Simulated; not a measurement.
# B2Os3Lu, r2SCAN: a self-consistent calculation at fixed positions

Program: an electronic-structure code (development build), plane waves with its own PAW datasets. The cell is strained, with displaced atoms. It was generated, and needn't be a real material.

## Input

Lengths are in Å, energies in eV and positions fractional. Keys for the starting density, mixing and convergence are left out.

```yaml
crystal:
  lattice:
    - [5.452993, 0.031679, -0.07189]
    - [-2.699062, 4.857395, 0.129067]
    - [-0.04038, 0.060397, 2.992842]
  atoms:
    - { symbol: B, position: [0.349711, 0.678907, 0.944642] }
    - { symbol: B, position: [0.664566, 0.283066, 0.96742] }
    - { symbol: Os, position: [0.482626, 0.022933, 0.520522] }
    - { symbol: Os, position: [0.477502, 0.488148, 0.516713] }
    - { symbol: Os, position: [0.005186, 0.536636, 0.538869] }
    - { symbol: Lu, position: [0.993368, 0.016061, 0.951066] }
kpoints:
  mp_grid: { grid: [4, 4, 6], shift: [0.0, 0.0, 0.5] }
magnetization:
  spin_polarized: false
scf:
  occupations: { method: fermi_dirac }
  lower_state_search: "off"
hamiltonian:
  pseudopotentials: { kind: paw }
  xc: r2scan
basis:
  ecutwfc: 500
```

## Result

- Free energy: -49250.5821 eV per cell, -8208.4303 eV per atom (its zero depends on the PAW datasets)
- Energy extrapolated to zero smearing: -49250.5204 eV per cell
- Valence electrons: 79
- k-points at the start of the run: 48
- Spin: not polarised

Electrons near each atom are the smooth valence density's integral over a sphere (radii in Å: B 1.15, Os 1.40, Lu 1.40). The spheres may overlap, only waves up to 11 Å⁻¹ are summed, and the values aren't ionic charges.

| Atom | Electrons |
|---|---|
| B 1 | 3.47 |
| B 2 | 3.59 |
| Os 3 | 15.55 |
| Os 4 | 15.21 |
| Os 5 | 15.20 |
| Lu 6 | 22.98 |

Long-wave Fourier components of the smooth valence density, as its integral over the cell times exp(-iG·r), in electrons:

| h k l | d, Å | Re | Im |
|---|---|---|---|
| 0 1 0 | 4.870 | 7.13 | -2.18 |
| 1 0 0 | 4.782 | 6.18 | -2.60 |
| 1 -1 0 | 4.732 | 6.17 | -1.36 |
| 0 0 1 | 2.990 | -7.84 | 10.4 |
| 1 1 0 | 2.805 | 10.3 | 3.60 |
| 1 -2 0 | 2.775 | 9.47 | 3.45 |
| 2 -1 0 | 2.726 | 9.64 | 2.25 |
| 0 1 1 | 2.594 | 21.6 | 1.20 |
| 1 -1 -1 | 2.578 | 20.8 | 2.85 |
| 1 0 -1 | 2.540 | 20.9 | -1.57 |
| 1 0 1 | 2.530 | 21.2 | 7.17 |
| 0 1 -1 | 2.505 | 20.7 | -4.43 |
| 1 -1 1 | 2.481 | 19.5 | 7.21 |
| 0 2 0 | 2.435 | 33.1 | -7.53 |

This state isn't known to be the ground state.
